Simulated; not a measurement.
# Rb2S2, PBE: a self-consistent calculation at fixed positions

Program: an electronic-structure code (development build), plane waves with its own PAW datasets. The cell is a known structure type with other elements put in, then strained and with its atoms displaced. It was generated, and needn't be a real material.

## Input

Lengths are in Å, energies in eV and positions fractional. Keys for the starting density, mixing and convergence are left out.

```yaml
crystal:
  lattice:
    - [-0.059085, -0.050845, 5.023954]
    - [3.305594, -4.630436, 2.519216]
    - [3.33705, 4.610344, -2.598177]
  atoms:
    - { symbol: Rb, position: [0.715277, 0.816324, 0.21936] }
    - { symbol: Rb, position: [0.296355, 0.218807, 0.786707] }
    - { symbol: S, position: [0.999343, 0.156132, 0.154658] }
    - { symbol: S, position: [0.037569, 0.842352, 0.861571] }
kpoints:
  mp_grid: { grid: [4, 4, 4], shift: [0.0, 0.0, 0.5] }
magnetization:
  spin_polarized: false
scf:
  occupations: { method: fermi_dirac }
  lower_state_search: "off"
hamiltonian:
  pseudopotentials: { kind: paw }
  xc: pbe
basis:
  ecutwfc: 420
```

## Result

- Free energy: -8342.3224 eV per cell, -2085.5806 eV per atom (its zero depends on the PAW datasets)
- Energy extrapolated to zero smearing: -8342.3224 eV per cell
- Valence electrons: 30
- k-points at the start of the run: 32
- Spin: not polarised

Electrons near each atom are the smooth valence density's integral over a sphere (radii in Å: Rb 1.40, S 1.32). The spheres may overlap, only waves up to 11 Å⁻¹ are summed, and the values aren't ionic charges.

| Atom | Electrons |
|---|---|
| Rb 1 | 7.47 |
| Rb 2 | 7.46 |
| S 3 | 5.47 |
| S 4 | 5.47 |

Long-wave Fourier components of the smooth valence density, as the integral over the cell of the density times exp(-iG·r), in electrons:

| h k l | d, Å | Re | Im |
|---|---|---|---|
| 0 1 0 | 5.399 | 9.37 | -0.41 |
| 0 0 1 | 5.366 | 8.66 | -0.36 |
| 0 1 -1 | 4.594 | -1.98 | 1.46 |
| 1 1 -1 | 4.445 | 5.32 | -0.11 |
| 1 0 0 | 4.370 | 5.22 | -0.85 |
| 1 0 -1 | 4.052 | -7.39 | -0.05 |
| 1 1 0 | 3.961 | -6.08 | 1.07 |
| 0 1 1 | 3.321 | 6.78 | -1.10 |
| 1 1 -2 | 3.058 | 10.6 | -0.85 |
| 1 2 -1 | 3.030 | 10.1 | -1.87 |
| 1 -1 0 | 3.020 | 9.52 | 0.24 |
| 1 0 1 | 2.971 | 10.9 | -1.00 |
| 0 2 -1 | 2.788 | -3.26 | 1.24 |
| 0 1 -2 | 2.775 | -2.19 | 0.66 |

This state isn't known to be the ground state.
